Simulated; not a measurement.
# F6AsK, r2SCAN: a self-consistent calculation at fixed positions

Program: an electronic-structure code (development build), plane waves with its own PAW datasets. The cell is a crystal's, with a point defect. It was generated, and needn't be a real material. It carries a charge of -1 e.

## Input

Lengths are in Å, energies in eV and positions fractional. Keys for the starting density, mixing and convergence are left out.

```yaml
crystal:
  lattice:
    - [3.758083, 2.138823, 2.357019]
    - [-3.700761, 2.067964, 2.332004]
    - [-0.032705, -4.242587, 2.376017]
  atoms:
    - { symbol: F, position: [0.257222, 0.290409, 0.965738] }
    - { symbol: As, position: [0.92139, 0.246558, 0.269656] }
    - { symbol: F, position: [0.279102, 0.96058, 0.264966] }
    - { symbol: F, position: [0.084832, 0.719562, 0.6909] }
    - { symbol: F, position: [0.729856, 0.735035, 0.0814] }
    - { symbol: F, position: [0.722851, 0.048823, 0.749777] }
    - { symbol: F, position: [0.00154, 0.992332, 0.955513] }
    - { symbol: K, position: [0.51337, 0.490741, 0.527608] }
kpoints:
  mp_grid: { grid: [4, 4, 4], shift: [0.5, 0.0, 0.0] }
magnetization:
  spin_polarized: false
scf:
  occupations: { method: fermi_dirac }
  lower_state_search: "off"
hamiltonian:
  pseudopotentials: { kind: paw }
  xc: r2scan
total_charge: -1
basis:
  ecutwfc: 500
```

## Result

- Free energy: -11248.3910 eV per cell, -1406.0489 eV per atom (its zero depends on the PAW datasets)
- Energy extrapolated to zero smearing: -11248.2836 eV per cell
- Valence electrons: 67
- k-points at the start of the run: 32
- Spin: not polarised

Electrons near each atom are the smooth valence density's integral over a sphere (radii in Å: F 0.96, As 1.40, K 1.40). The spheres may overlap, only waves up to 11 Å⁻¹ are summed, and the values aren't ionic charges.

| Atom | Electrons |
|---|---|
| F 1 | 6.66 |
| As 2 | 13.48 |
| F 3 | 6.62 |
| F 4 | 6.65 |
| F 5 | 6.64 |
| F 6 | 6.65 |
| F 7 | 6.69 |
| K 8 | 7.91 |

Long-wave Fourier components of the smooth valence density, as the integral over the cell of the density times exp(-iG·r), in electrons:

| h k l | d, Å | Re | Im |
|---|---|---|---|
| 1 0 0 | 4.779 | 12.3 | 2.86 |
| 0 0 1 | 4.745 | 6.69 | -4.89 |
| 0 1 0 | 4.708 | 8.51 | -5.92 |
| 1 -1 0 | 3.729 | 9.20 | 5.31 |
| 1 0 -1 | 3.710 | 6.96 | 3.57 |
| 0 1 -1 | 3.649 | 18.0 | 0.13 |
| 1 0 1 | 3.104 | 6.88 | -3.39 |
| 0 1 1 | 3.101 | 0.06 | -1.55 |
| 1 1 0 | 3.073 | 7.58 | -2.95 |
| 1 -1 -1 | 2.946 | 9.57 | 1.11 |
| 1 -1 1 | 2.918 | 14.8 | 3.99 |
| 1 1 -1 | 2.883 | 13.9 | -0.56 |
| 2 0 0 | 2.390 | -2.70 | 1.46 |
| 0 0 2 | 2.372 | -6.57 | -1.24 |

This state isn't known to be the ground state.
